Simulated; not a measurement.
# Rb4Se6, r2SCAN: a self-consistent calculation at fixed positions

Program: an electronic-structure code (development build), plane waves with its own PAW datasets. The cell is a slab in vacuum. It was generated, and needn't be a real material.

## Input

Lengths are in Å, energies in eV and positions fractional. Keys for the starting density, mixing and convergence are left out.

```yaml
crystal:
  lattice:
    - [6.78736, 0.0, 0.0]
    - [-2.103465, -6.402574, 0.0]
    - [0.0, 0.0, 23.66569428]
  atoms:
    - { symbol: Rb, position: [0.893378, 0.107097, 0.42107655] }
    - { symbol: Rb, position: [0.10612, 0.904874, 0.60483624] }
    - { symbol: Se, position: [0.200725, 0.784183, 0.40711001] }
    - { symbol: Se, position: [0.784152, 0.224867, 0.57929226] }
    - { symbol: Se, position: [0.430751, 0.103643, 0.46542666] }
    - { symbol: Se, position: [0.604618, 0.933855, 0.64083031] }
    - { symbol: Se, position: [0.89479, 0.556752, 0.46468904] }
    - { symbol: Se, position: [0.067073, 0.382779, 0.62614181] }
    - { symbol: Rb, position: [0.399303, 0.564006, 0.53342643] }
    - { symbol: Rb, position: [0.571051, 0.436165, 0.35916969] }
kpoints:
  mp_grid: { grid: [3, 3, 1], shift: [0.0, 0.0, 0.0] }
magnetization:
  spin_polarized: false
scf:
  occupations: { method: fermi_dirac }
  lower_state_search: "off"
hamiltonian:
  pseudopotentials: { kind: paw }
  xc: r2scan
efield:
  axis: 3
  dipole_correction: true
basis:
  ecutwfc: 500
```

## Result

- Free energy: -45987.2703 eV per cell, -4598.7270 eV per atom (its zero depends on the PAW datasets)
- Energy extrapolated to zero smearing: -45987.1899 eV per cell
- Valence electrons: 132
- k-points at the start of the run: 5
- Spin: not polarised

Electrons near each atom are the smooth valence density's integral over a sphere (radii in Å: Rb 1.40, Se 1.40). The spheres may overlap, only waves up to 11 Å⁻¹ are summed, and the values aren't ionic charges.

| Atom | Electrons |
|---|---|
| Rb 1 | 7.48 |
| Rb 2 | 7.45 |
| Se 3 | 14.85 |
| Se 4 | 15.07 |
| Se 5 | 14.89 |
| Se 6 | 14.90 |
| Se 7 | 14.92 |
| Se 8 | 15.16 |
| Rb 9 | 7.48 |
| Rb 10 | 7.46 |

Long-wave Fourier components of the smooth valence density, as the integral over the cell of the density times exp(-iG·r), in electrons:

| h k l | d, Å | Re | Im |
|---|---|---|---|
| 0 0 1 | 23.666 | -109 | 11.9 |
| 0 0 2 | 11.833 | 52.4 | -12.6 |
| 0 0 3 | 7.889 | 4.75 | -0.83 |
| 1 0 0 | 6.448 | 6.59 | 4.81 |
| 0 1 0 | 6.403 | 4.26 | -8.07 |
| 1 0 1 | 6.221 | -14.8 | 1.20 |
| 1 0 -1 | 6.221 | 2.07 | -7.58 |
| 0 1 1 | 6.180 | 6.60 | 14.4 |
| 0 1 -1 | 6.180 | -11.5 | 0.01 |
| 0 0 4 | 5.916 | -35.8 | 20.8 |
| 1 0 2 | 5.662 | 17.5 | -5.60 |
| 1 0 -2 | 5.662 | -9.11 | 5.61 |
| 0 1 2 | 5.631 | -17.9 | -11.8 |
| 0 1 -2 | 5.631 | 13.8 | 2.02 |

This state isn't known to be the ground state.
